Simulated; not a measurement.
# Ta2Ag6S6, r2SCAN: a self-consistent calculation at fixed positions

Program: an electronic-structure code (development build), plane waves with its own PAW datasets. The cell is a known structure type with other elements put in, then strained and with its atoms displaced. It was generated, and needn't be a real material.

## Input

Lengths are in Å, energies in eV and positions fractional. Keys for the starting density, mixing and convergence are left out.

```yaml
crystal:
  lattice:
    - [5.414884, 3.138958, 2.931837]
    - [-5.386009, 3.135385, 2.880859]
    - [0.011344, -6.264352, 2.89537]
  atoms:
    - { symbol: Ta, position: [0.006515, 0.995615, 0.000628] }
    - { symbol: Ta, position: [0.495117, 0.497015, 0.491112] }
    - { symbol: Ag, position: [0.461949, 0.25678, 0.897995] }
    - { symbol: Ag, position: [0.898287, 0.459286, 0.262002] }
    - { symbol: Ag, position: [0.259619, 0.905397, 0.452251] }
    - { symbol: Ag, position: [0.400675, 0.767482, 0.959578] }
    - { symbol: Ag, position: [0.773996, 0.962201, 0.393816] }
    - { symbol: Ag, position: [0.960466, 0.40345, 0.752056] }
    - { symbol: S, position: [0.565193, 0.234621, 0.244217] }
    - { symbol: S, position: [0.250872, 0.571394, 0.248877] }
    - { symbol: S, position: [0.250845, 0.248515, 0.581044] }
    - { symbol: S, position: [0.75095, 0.737122, 0.077327] }
    - { symbol: S, position: [0.740869, 0.076192, 0.753683] }
    - { symbol: S, position: [0.07819, 0.759551, 0.747711] }
kpoints:
  mp_grid: { grid: [3, 3, 3], shift: [0.0, 0.0, 0.0] }
magnetization:
  spin_polarized: false
scf:
  occupations: { method: fermi_dirac }
  lower_state_search: "off"
hamiltonian:
  pseudopotentials: { kind: paw }
  xc: r2scan
basis:
  ecutwfc: 500
```

## Result

- Free energy: -70946.5503 eV per cell, -5067.6107 eV per atom (its zero depends on the PAW datasets)
- Energy extrapolated to zero smearing: -70946.3566 eV per cell
- Valence electrons: 176
- k-points at the start of the run: 14
- Spin: not polarised

Electrons near each atom are the smooth valence density's integral over a sphere (radii in Å: Ta 1.40, Ag 1.40, S 1.32). The spheres may overlap, only waves up to 11 Å⁻¹ are summed, and the values aren't ionic charges.

| Atom | Electrons |
|---|---|
| Ta 1 | 11.07 |
| Ta 2 | 11.12 |
| Ag 3 | 18.16 |
| Ag 4 | 18.08 |
| Ag 5 | 18.15 |
| Ag 6 | 18.09 |
| Ag 7 | 18.10 |
| Ag 8 | 18.08 |
| S 9 | 5.48 |
| S 10 | 5.53 |
| S 11 | 5.55 |
| S 12 | 5.48 |
| S 13 | 5.41 |
| S 14 | 5.55 |

Long-wave Fourier components of the smooth valence density, as its integral over the cell times exp(-iG·r), in electrons:

| h k l | d, Å | Re | Im |
|---|---|---|---|
| 1 0 0 | 6.408 | 0.86 | -0.95 |
| 0 0 1 | 6.381 | -0.25 | -1.61 |
| 0 1 0 | 6.354 | 1.71 | -0.61 |
| 1 0 -1 | 5.423 | -22.5 | 0.80 |
| 0 1 -1 | 5.420 | -19.0 | 2.05 |
| 1 -1 0 | 5.400 | -20.1 | -2.94 |
| 1 1 -1 | 4.141 | -0.63 | 1.61 |
| 1 -1 1 | 4.135 | -1.14 | -2.27 |
| 1 -1 -1 | 4.109 | -1.54 | 0.78 |
| 1 0 1 | 3.958 | 5.34 | -5.45 |
| 1 1 0 | 3.954 | 7.27 | -5.17 |
| 0 1 1 | 3.934 | 9.40 | -4.21 |
| 2 0 -1 | 3.294 | 33.1 | -16.5 |
| 0 1 -2 | 3.289 | 37.1 | 9.64 |

This state isn't known to be the ground state.
